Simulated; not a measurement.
# ZnPtC6N6, r2SCAN: a self-consistent calculation at fixed positions

Program: an electronic-structure code (development build), plane waves with its own PAW datasets. The cell is strained, with displaced atoms. It was generated, and needn't be a real material.

## Input

Lengths are in Å, energies in eV and positions fractional. Keys for the starting density, mixing and convergence are left out.

```yaml
crystal:
  lattice:
    - [-0.04760751, 5.38547445, 5.40504373]
    - [5.37513949, -0.02612512, 5.38356134]
    - [5.4046317, 5.39348428, -0.05561733]
  atoms:
    - { symbol: Zn, position: [0.49033021, 0.49486264, 0.50802256] }
    - { symbol: Pt, position: [0.00527317, 0.00358709, 0.01086677] }
    - { symbol: C, position: [0.18230658, 0.21448194, 0.80516023] }
    - { symbol: C, position: [0.79240518, 0.79834759, 0.20854308] }
    - { symbol: C, position: [0.82803461, 0.15896227, 0.21057305] }
    - { symbol: C, position: [0.2226887, 0.78650706, 0.79017863] }
    - { symbol: C, position: [0.21261348, 0.79235206, 0.18085411] }
    - { symbol: C, position: [0.79511216, 0.18509259, 0.81736577] }
    - { symbol: "N", position: [0.29294745, 0.29433775, 0.7027464] }
    - { symbol: "N", position: [0.724175, 0.69069813, 0.2835201] }
    - { symbol: "N", position: [0.70960473, 0.29737339, 0.30758085] }
    - { symbol: "N", position: [0.29610715, 0.73042507, 0.68866123] }
    - { symbol: "N", position: [0.27261768, 0.69498716, 0.30237384] }
    - { symbol: "N", position: [0.70051692, 0.30656637, 0.7102126] }
kpoints:
  mp_grid: { grid: [3, 3, 3], shift: [0.5, 0.5, 0.0] }
magnetization:
  spin_polarized: false
scf:
  occupations: { method: fermi_dirac }
  lower_state_search: "off"
hamiltonian:
  pseudopotentials: { kind: paw }
  xc: r2scan
basis:
  ecutwfc: 500
```

## Result

- Free energy: -19659.6722 eV per cell, -1404.2623 eV per atom (its zero depends on the PAW datasets)
- Energy extrapolated to zero smearing: -19659.6722 eV per cell
- Valence electrons: 84
- k-points at the start of the run: 14
- Spin: not polarised

Electrons near each atom are the smooth valence density's integral over a sphere (radii in Å: Zn 1.40, Pt 1.40, C 1.06, N 1.02). The spheres may overlap, only waves up to 11 Å⁻¹ are summed, and the values aren't ionic charges.

| Atom | Electrons |
|---|---|
| Zn 1 | 11.04 |
| Pt 2 | 17.27 |
| C 3 | 5.08 |
| C 4 | 5.37 |
| C 5 | 4.27 |
| C 6 | 5.81 |
| C 7 | 5.28 |
| C 8 | 4.79 |
| N 9 | 5.65 |
| N 10 | 5.85 |
| N 11 | 5.03 |
| N 12 | 6.15 |
| N 13 | 5.73 |
| N 14 | 5.46 |

Long-wave Fourier components of the smooth valence density, as its integral over the cell times exp(-iG·r), in electrons:

| h k l | d, Å | Re | Im |
|---|---|---|---|
| 0 0 1 | 6.286 | 3.24 | -0.64 |
| 1 0 0 | 6.273 | 4.78 | -1.42 |
| 0 1 0 | 6.240 | 3.62 | -0.01 |
| 1 1 1 | 6.200 | 4.48 | -2.05 |
| 1 1 0 | 5.422 | 43.2 | 0.09 |
| 0 1 1 | 5.413 | 43.6 | -1.46 |
| 1 0 1 | 5.402 | 43.4 | -2.62 |
| 1 0 -1 | 3.858 | 13.1 | 3.41 |
| 0 1 -1 | 3.839 | 13.7 | 0.94 |
| 1 -1 0 | 3.830 | 13.4 | 0.62 |
| 1 1 2 | 3.817 | 13.6 | -1.93 |
| 2 1 1 | 3.815 | 12.1 | -3.99 |
| 1 2 1 | 3.804 | 13.2 | -0.07 |
| 1 1 -1 | 3.285 | 1.55 | -1.80 |

This state isn't known to be the ground state.
